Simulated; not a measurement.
# Ir6Si6La3, a composed functional: a self-consistent calculation at fixed positions

Program: an electronic-structure code (development build), plane waves with its own PAW datasets. The cell is a known structure type with other elements put in, at an estimated volume. It was generated, and needn't be a real material.

## Input

Lengths are in Å, energies in eV and positions fractional. Keys for the starting density, mixing and convergence are left out.

```yaml
crystal:
  lattice:
    - [6.666388, 0.0, 0.0]
    - [-3.333194, 5.773263, 0.0]
    - [0.0, 0.0, 7.090979]
  atoms:
    - { symbol: Ir, position: [0.135, 0.0, 0.1667] }
    - { symbol: Ir, position: [0.0, 0.135, 0.83337] }
    - { symbol: Ir, position: [0.865, 0.865, 0.50003] }
    - { symbol: Ir, position: [0.5198, 0.0, 0.6667] }
    - { symbol: Ir, position: [0.0, 0.5198, 0.33337] }
    - { symbol: Ir, position: [0.4802, 0.4802, 3.0e-05] }
    - { symbol: Si, position: [0.2279, 0.8875, 0.4581] }
    - { symbol: Si, position: [0.1125, 0.3404, 0.12477] }
    - { symbol: Si, position: [0.6596, 0.7721, 0.79143] }
    - { symbol: Si, position: [0.8875, 0.2279, 0.5419] }
    - { symbol: Si, position: [0.3404, 0.1125, 0.87523] }
    - { symbol: Si, position: [0.7721, 0.6596, 0.20857] }
    - { symbol: La, position: [0.6034, 0.0, 0.1667] }
    - { symbol: La, position: [0.0, 0.6034, 0.83337] }
    - { symbol: La, position: [0.3966, 0.3966, 0.50003] }
kpoints:
  mp_grid: { grid: [3, 3, 3], shift: [0.0, 0.0, 0.5] }
magnetization:
  spin_polarized: false
scf:
  occupations: { method: fermi_dirac }
  lower_state_search: "off"
hamiltonian:
  pseudopotentials: { kind: paw }
  xc: { exchange: { b88: 0.42, slater: 0.58 }, correlation: pbe }
basis:
  ecutwfc: 420
```

## Result

- Free energy: -92510.8211 eV per cell, -6167.3881 eV per atom (its zero depends on the PAW datasets)
- Energy extrapolated to zero smearing: -92510.7131 eV per cell
- Valence electrons: 159
- k-points at the start of the run: 8
- Spin: not polarised

Electrons near each atom are the smooth valence density's integral over a sphere (radii in Å: Ir 1.40, Si 1.40, La 1.40). The spheres may overlap, only waves up to 11 Å⁻¹ are summed, and the values aren't ionic charges.

| Atom | Electrons |
|---|---|
| Ir 1 | 16.30 |
| Ir 2 | 16.30 |
| Ir 3 | 16.30 |
| Ir 4 | 16.41 |
| Ir 5 | 16.41 |
| Ir 6 | 16.41 |
| Si 7 | 4.23 |
| Si 8 | 4.23 |
| Si 9 | 4.23 |
| Si 10 | 4.23 |
| Si 11 | 4.23 |
| Si 12 | 4.23 |
| La 13 | 8.23 |
| La 14 | 8.23 |
| La 15 | 8.23 |

Long-wave Fourier components of the smooth valence density, as its integral over the cell times exp(-iG·r), in electrons:

| h k l | d, Å | Re | Im |
|---|---|---|---|
| 1 0 0 | 5.773 | 16.8 | 0.00 |
| 0 1 0 | 5.773 | 16.8 | 0.00 |
| 1 -1 0 | 5.773 | 16.8 | 0.00 |
| 1 0 1 | 4.477 | -13.6 | -23.6 |
| 1 0 -1 | 4.477 | 0.04 | -0.06 |
| 0 1 1 | 4.477 | 0.04 | -0.07 |
| 0 1 -1 | 4.477 | -13.6 | -23.6 |
| 1 -1 1 | 4.477 | -0.08 | 0.00 |
| 1 -1 -1 | 4.477 | 27.3 | 0.00 |
| 1 1 0 | 3.333 | -7.38 | 6.06 |
| 2 -1 0 | 3.333 | -7.38 | -6.06 |
| 1 -2 0 | 3.333 | -7.38 | 6.06 |
| 0 1 2 | 3.021 | -11.9 | -20.5 |
| 0 1 -2 | 3.021 | -16.2 | 28.1 |

This state isn't known to be the ground state.
